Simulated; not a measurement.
# Yb2ClSn4H4, r2SCAN: a self-consistent calculation at fixed positions

Program: an electronic-structure code (development build), plane waves with its own PAW datasets. The cell is a crystal's, with a point defect. It was generated, and needn't be a real material.

## Input

Lengths are in Å, energies in eV and positions fractional. Keys for the starting density, mixing and convergence are left out.

```yaml
crystal:
  lattice:
    - [7.055025, -0.117493, -0.071525]
    - [-0.067108, 3.969118, 0.021565]
    - [-2.05738, 0.071619, 7.175934]
  atoms:
    - { symbol: Yb, position: [0.282821, 0.24296, 0.103962] }
    - { symbol: Yb, position: [0.714945, 0.755508, 0.895015] }
    - { symbol: Cl, position: [0.76829, 0.25381, 0.573248] }
    - { symbol: Sn, position: [0.10171, 0.738394, 0.905258] }
    - { symbol: Sn, position: [0.886409, 0.242797, 0.090179] }
    - { symbol: H, position: [0.128349, 0.750329, 0.763984] }
    - { symbol: H, position: [0.872677, 0.229948, 0.23195] }
    - { symbol: Sn, position: [0.537365, 0.760041, 0.153044] }
    - { symbol: Sn, position: [0.466822, 0.235623, 0.846347] }
    - { symbol: H, position: [0.63798, 0.731326, 0.308593] }
    - { symbol: H, position: [0.355948, 0.264879, 0.69252] }
kpoints:
  mp_grid: { grid: [3, 5, 3], shift: [0.5, 0.5, 0.0] }
magnetization:
  spin_polarized: false
scf:
  occupations: { method: fermi_dirac }
  lower_state_search: standard
hamiltonian:
  pseudopotentials: { kind: paw }
  xc: r2scan
total_charge: -1
basis:
  ecutwfc: 500
```

## Result

- Free energy: -52870.7430 eV per cell, -4806.4312 eV per atom (its zero depends on the PAW datasets)
- Energy extrapolated to zero smearing: -52870.6344 eV per cell
- Valence electrons: 116
- k-points at the start of the run: 23
- Spin: not polarised

Electrons near each atom are the smooth valence density's integral over a sphere (radii in Å: Yb 1.40, Cl 1.28, Sn 1.40, H 0.66). The spheres may overlap, only waves up to 11 Å⁻¹ are summed, and the values aren't ionic charges.

| Atom | Electrons |
|---|---|
| Yb 1 | 22.85 |
| Yb 2 | 22.92 |
| Cl 3 | 6.22 |
| Sn 4 | 13.33 |
| Sn 5 | 13.41 |
| H 6 | 1.28 |
| H 7 | 1.36 |
| Sn 8 | 13.36 |
| Sn 9 | 13.35 |
| H 10 | 1.14 |
| H 11 | 1.12 |

Long-wave Fourier components of the smooth valence density, as its integral over the cell times exp(-iG·r), in electrons:

| h k l | d, Å | Re | Im |
|---|---|---|---|
| 0 0 1 | 7.154 | 64.3 | 3.26 |
| 1 0 0 | 6.760 | -13.3 | 7.17 |
| 1 0 -1 | 5.809 | 7.90 | -5.12 |
| 1 0 1 | 4.335 | -16.9 | -3.48 |
| 0 1 0 | 3.967 | 2.58 | -4.79 |
| 1 0 -2 | 3.616 | 27.2 | 3.15 |
| 0 0 2 | 3.577 | 10.7 | -3.38 |
| 0 1 1 | 3.485 | -12.9 | 3.05 |
| 1 -1 0 | 3.466 | 21.4 | 0.77 |
| 2 0 -1 | 3.461 | -21.3 | -0.11 |
| 0 1 -1 | 3.454 | 16.6 | 4.21 |
| 2 0 0 | 3.380 | -16.3 | 0.36 |
| 1 1 0 | 3.379 | -24.7 | 0.09 |
| 1 -1 -1 | 3.329 | 3.51 | 2.48 |

This state isn't known to be the ground state.
